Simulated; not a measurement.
# Na4O4Hg2, r2SCAN: a self-consistent calculation at fixed positions

Program: an electronic-structure code (development build), plane waves with its own PAW datasets. The cell is strained, with displaced atoms. It was generated, and needn't be a real material.

## Input

Lengths are in Å, energies in eV and positions fractional. Keys for the starting density, mixing and convergence are left out.

```yaml
crystal:
  lattice:
    - [0.085354, 6.868641, -0.090009]
    - [3.395239, 0.042677, 0.017712]
    - [1.641789, -1.608181, -6.351562]
  atoms:
    - { symbol: Na, position: [0.832259, 0.342274, 0.372863] }
    - { symbol: Na, position: [0.320883, 0.303174, 0.322004] }
    - { symbol: Na, position: [0.650596, 0.702369, 0.648339] }
    - { symbol: Na, position: [0.146819, 0.688992, 0.656755] }
    - { symbol: O, position: [0.962058, 0.087885, 0.728619] }
    - { symbol: O, position: [0.443308, 0.193627, 0.700279] }
    - { symbol: O, position: [0.549512, 0.838459, 0.28834] }
    - { symbol: O, position: [0.074905, 0.849783, 0.301414] }
    - { symbol: Hg, position: [0.009441, 0.026978, 0.009931] }
    - { symbol: Hg, position: [0.463081, 0.936218, 0.982706] }
kpoints:
  mp_grid: { grid: [3, 6, 3], shift: [0.0, 0.0, 0.0] }
magnetization:
  spin_polarized: false
scf:
  occupations: { method: fermi_dirac }
  lower_state_search: "off"
hamiltonian:
  pseudopotentials: { kind: paw }
  xc: r2scan
basis:
  ecutwfc: 500
```

## Result

- Free energy: -35884.5710 eV per cell, -3588.4571 eV per atom (its zero depends on the PAW datasets)
- Energy extrapolated to zero smearing: -35884.5709 eV per cell
- Valence electrons: 100
- k-points at the start of the run: 28
- Spin: not polarised

Electrons near each atom are the smooth valence density's integral over a sphere (radii in Å: Na 1.40, O 0.95, Hg 1.40). The spheres may overlap, only waves up to 11 Å⁻¹ are summed, and the values aren't ionic charges.

| Atom | Electrons |
|---|---|
| Na 1 | 8.35 |
| Na 2 | 8.48 |
| Na 3 | 8.43 |
| Na 4 | 8.59 |
| O 5 | 5.80 |
| O 6 | 5.71 |
| O 7 | 5.67 |
| O 8 | 5.74 |
| Hg 9 | 19.35 |
| Hg 10 | 19.07 |

Long-wave Fourier components of the smooth valence density, as the integral over the cell of the density times exp(-iG·r), in electrons:

| h k l | d, Å | Re | Im |
|---|---|---|---|
| 1 0 0 | 6.675 | 0.94 | -6.90 |
| 0 0 1 | 6.381 | 10.7 | 1.07 |
| 1 0 -1 | 5.274 | 1.17 | -4.57 |
| 1 0 1 | 4.151 | -1.25 | -6.73 |
| 2 0 0 | 3.337 | 28.3 | 1.18 |
| 2 0 -1 | 3.292 | 20.7 | 1.29 |
| 0 1 0 | 3.289 | 25.9 | 4.61 |
| 0 1 1 | 3.271 | 22.1 | 3.82 |
| 0 0 2 | 3.191 | 0.09 | 1.61 |
| 1 0 -2 | 3.185 | 1.86 | 2.55 |
| 1 1 0 | 3.051 | 1.81 | -10.0 |
| 1 -1 -1 | 2.984 | 1.52 | 5.11 |
| 1 1 1 | 2.893 | -0.24 | -7.67 |
| 1 -1 0 | 2.860 | 2.67 | 1.25 |

This state isn't known to be the ground state.
